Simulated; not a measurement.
# S4Nb2Na2, PBE: a self-consistent calculation at fixed positions

Program: an electronic-structure code (development build), plane waves with its own PAW datasets. The cell matches entry 1538424 of the Crystallography Open Database, at 1.040 times its volume per atom.

## Input

Lengths are in Å, energies in eV and positions fractional. Keys for the starting density, mixing and convergence are left out.

```yaml
crystal:
  lattice:
    - [1.704928, 2.95302, 0.0]
    - [-1.704928, 2.95302, 0.0]
    - [0.0, 0.0, 14.70918]
  atoms:
    - { symbol: S, position: [0.3333, 0.3334, 0.142] }
    - { symbol: S, position: [0.6666, 0.6667, 0.642] }
    - { symbol: S, position: [0.3333, 0.3334, 0.358] }
    - { symbol: S, position: [0.6667, 0.6667, 0.858] }
    - { symbol: Nb, position: [0.0, 0.0, 0.25] }
    - { symbol: Nb, position: [0.0, 0.0, 0.75] }
    - { symbol: Na, position: [0.0, 0.0, 0.0] }
    - { symbol: Na, position: [0.0, 0.0, 0.5] }
kpoints:
  mp_grid: { grid: [6, 6, 2], shift: [0.0, 0.0, 0.5] }
magnetization:
  spin_polarized: false
scf:
  occupations: { method: fermi_dirac }
  lower_state_search: "off"
hamiltonian:
  pseudopotentials: { kind: paw }
  xc: pbe
basis:
  ecutwfc: 420
```

## Result

- Free energy: -15695.5432 eV per cell, -1961.9429 eV per atom (its zero depends on the PAW datasets)
- Energy extrapolated to zero smearing: -15695.5407 eV per cell
- Valence electrons: 68
- k-points at the start of the run: 21
- Spin: not polarised

Electrons near each atom are the smooth valence density's integral over a sphere (radii in Å: S 1.32, Nb 1.40, Na 1.40). The spheres may overlap, only waves up to 11 Å⁻¹ are summed, and the values aren't ionic charges.

| Atom | Electrons |
|---|---|
| S 1 | 5.48 |
| S 2 | 5.48 |
| S 3 | 5.48 |
| S 4 | 5.48 |
| Nb 5 | 11.36 |
| Nb 6 | 11.36 |
| Na 7 | 8.31 |
| Na 8 | 8.31 |

Long-wave Fourier components of the smooth valence density, as its integral over the cell times exp(-iG·r), in electrons:

| h k l | d, Å | Re | Im |
|---|---|---|---|
| 0 0 2 | 7.355 | -10.8 | 0.00 |
| 0 0 4 | 3.677 | 17.7 | 0.00 |
| 0 1 0 | 2.953 | 21.4 | 0.00 |
| 1 1 0 | 2.953 | 21.4 | 0.00 |
| 1 0 0 | 2.953 | 21.4 | 0.00 |
| 0 1 1 | 2.895 | -6.64 | 0.00 |
| 0 1 -1 | 2.895 | 6.64 | 0.00 |
| 1 0 1 | 2.895 | -6.64 | 0.00 |
| 1 0 -1 | 2.895 | 6.65 | 0.00 |
| 1 1 1 | 2.895 | 6.64 | 0.00 |
| 1 1 -1 | 2.895 | -6.65 | 0.00 |
| 0 1 2 | 2.740 | 1.66 | 0.00 |
| 0 1 -2 | 2.740 | 1.66 | 0.00 |
| 1 0 2 | 2.740 | 1.65 | 0.00 |

This state isn't known to be the ground state.
